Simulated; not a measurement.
# V2O4, r2SCAN +U with spin-orbit coupling: a self-consistent calculation at fixed positions

Program: an electronic-structure code (development build), plane waves with its own PAW datasets. The cell is a known structure type with other elements put in, at an estimated volume. It was generated, and needn't be a real material.

## Input

Lengths are in Å, energies in eV and positions fractional. Keys for the starting density, mixing and convergence are left out.

```yaml
crystal:
  lattice:
    - [4.49042529, 0.0, 0.0]
    - [0.0, 4.49042529, 0.0]
    - [0.0, 0.0, 2.95178859]
  atoms:
    - { symbol: V, position: [0.0, 0.0, 0.0] }
    - { symbol: V, position: [0.5, 0.5, 0.5] }
    - { symbol: O, position: [0.304, 0.304, 0.0] }
    - { symbol: O, position: [0.696, 0.696, 0.0] }
    - { symbol: O, position: [0.804, 0.196, 0.5] }
    - { symbol: O, position: [0.196, 0.804, 0.5] }
kpoints:
  mp_grid: { grid: [4, 4, 6], shift: [0.0, 0.0, 0.5] }
magnetization:
  noncollinear: true
  spin_orbit: true
scf:
  occupations: { method: fermi_dirac }
hamiltonian:
  pseudopotentials: { kind: paw_fr }
  xc: r2scan
  hubbard:
    projectors: all-electron-ortho-atomic
    sites: [{ species: V, l: d, u: 7.98, j: 0.56 }]
basis:
  ecutwfc: 500
```

## Result

- Free energy: -8097.4025 eV per cell, -1349.5671 eV per atom (its zero depends on the PAW datasets)
- Energy extrapolated to zero smearing: -8097.3934 eV per cell
- Valence electrons: 50
- k-points at the start of the run: 48 (the crystal's symmetry wasn't imposed)
- Spin: spinor wavefunctions, with every site's spin moment under 0.01 μB

Electrons near each atom are the smooth valence density's integral over a sphere (radii in Å: V 1.40, O 0.95). The spheres may overlap, only waves up to 11 Å⁻¹ are summed, and the values aren't ionic charges.

| Atom | Electrons |
|---|---|
| V 1 | 13.12 |
| V 2 | 13.24 |
| O 3 | 5.83 |
| O 4 | 5.83 |
| O 5 | 5.82 |
| O 6 | 5.82 |

Eigenvalues of the Hubbard occupation matrices (spin and orbital together):

- V 1 3d: 0.10 0.10 0.15 0.15 0.37 0.37 0.39 0.39 0.44 0.44
- V 2 3d: 0.08 0.08 0.09 0.09 0.22 0.22 0.24 0.24 0.90 0.90

Long-wave Fourier components of the smooth valence density, as its integral over the cell times exp(-iG·r), in electrons:

| h k l | d, Å | Re | Im |
|---|---|---|---|
| 0 1 0 | 4.490 | -0.14 | 0.00 |
| 1 0 0 | 4.490 | -0.14 | 0.00 |
| 1 1 0 | 3.175 | 18.7 | 0.00 |
| 1 -1 0 | 3.175 | 18.8 | 0.00 |
| 0 0 1 | 2.952 | -0.05 | 0.00 |
| 0 1 1 | 2.467 | 8.67 | 0.00 |
| 0 1 -1 | 2.467 | 8.67 | 0.00 |
| 1 0 1 | 2.467 | 8.67 | 0.00 |
| 1 0 -1 | 2.467 | 8.67 | 0.00 |
| 0 2 0 | 2.245 | 1.78 | 0.00 |
| 2 0 0 | 2.245 | 1.78 | 0.00 |
| 1 1 1 | 2.162 | -12.2 | 0.00 |
| 1 1 -1 | 2.162 | -12.2 | 0.00 |
| 1 -1 1 | 2.162 | 12.0 | 0.00 |

A later search on this cell and these settings reached a state 551 meV per atom lower, so the state above isn't the ground state.
